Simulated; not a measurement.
# As2Rh2La2, r2SCAN: a self-consistent calculation at fixed positions

Program: an electronic-structure code (development build), plane waves with its own PAW datasets. The cell matches entry 1532308 of the Crystallography Open Database, at 0.997 times its volume per atom.

## Input

Lengths are in Å, energies in eV and positions fractional. Keys for the starting density, mixing and convergence are left out.

```yaml
crystal:
  lattice:
    - [0.0, 4.183184, 0.0]
    - [4.183184, 0.0, 0.0]
    - [2.091592, 2.091592, -7.468188]
  atoms:
    - { symbol: As, position: [0.0, 0.0, 0.0] }
    - { symbol: As, position: [0.75, 0.25, 0.5] }
    - { symbol: Rh, position: [0.16511, 0.16511, 0.66978] }
    - { symbol: Rh, position: [0.91511, 0.41511, 0.16978] }
    - { symbol: La, position: [0.5808, 0.5808, 0.8384] }
    - { symbol: La, position: [0.3308, 0.8308, 0.3384] }
kpoints:
  mp_grid: { grid: [5, 5, 3], shift: [0.5, 0.5, 0.0] }
magnetization:
  spin_polarized: false
scf:
  occupations: { method: methfessel_paxton, width: 0.0574 }
  lower_state_search: "off"
hamiltonian:
  pseudopotentials: { kind: paw }
  xc: r2scan
basis:
  ecutwfc: 500
```

## Result

- Free energy: -35096.7777 eV per cell, -5849.4629 eV per atom (its zero depends on the PAW datasets)
- Energy extrapolated to zero smearing: -35096.7779 eV per cell
- Valence electrons: 86
- k-points at the start of the run: 24
- Spin: not polarised

Electrons near each atom are the smooth valence density's integral over a sphere (radii in Å: As 1.40, Rh 1.40, La 1.40). The spheres may overlap, only waves up to 11 Å⁻¹ are summed, and the values aren't ionic charges.

| Atom | Electrons |
|---|---|
| As 1 | 14.45 |
| As 2 | 14.45 |
| Rh 3 | 16.49 |
| Rh 4 | 16.49 |
| La 5 | 8.20 |
| La 6 | 8.20 |

Long-wave Fourier components of the smooth valence density, as its integral over the cell times exp(-iG·r), in electrons:

| h k l | d, Å | Re | Im |
|---|---|---|---|
| 0 1 0 | 4.028 | 4.93 | -21.7 |
| 0 1 1 | 4.028 | 4.93 | 21.6 |
| 1 0 0 | 4.028 | 21.7 | 4.93 |
| 1 0 1 | 4.028 | 21.6 | -4.93 |
| 0 0 2 | 3.734 | 4.64 | -11.5 |
| 0 1 2 | 3.203 | -5.13 | -3.02 |
| 0 1 -1 | 3.203 | -5.13 | 3.01 |
| 1 0 2 | 3.203 | 3.02 | -5.13 |
| 1 0 -1 | 3.203 | 3.01 | 5.13 |
| 1 1 0 | 2.750 | 12.9 | -23.2 |
| 1 1 2 | 2.750 | 12.9 | 23.2 |
| 1 -1 1 | 2.750 | 12.9 | 23.2 |
| 1 -1 -1 | 2.750 | 12.9 | -23.2 |
| 0 1 3 | 2.431 | 23.9 | 5.51 |

This state isn't known to be the ground state.
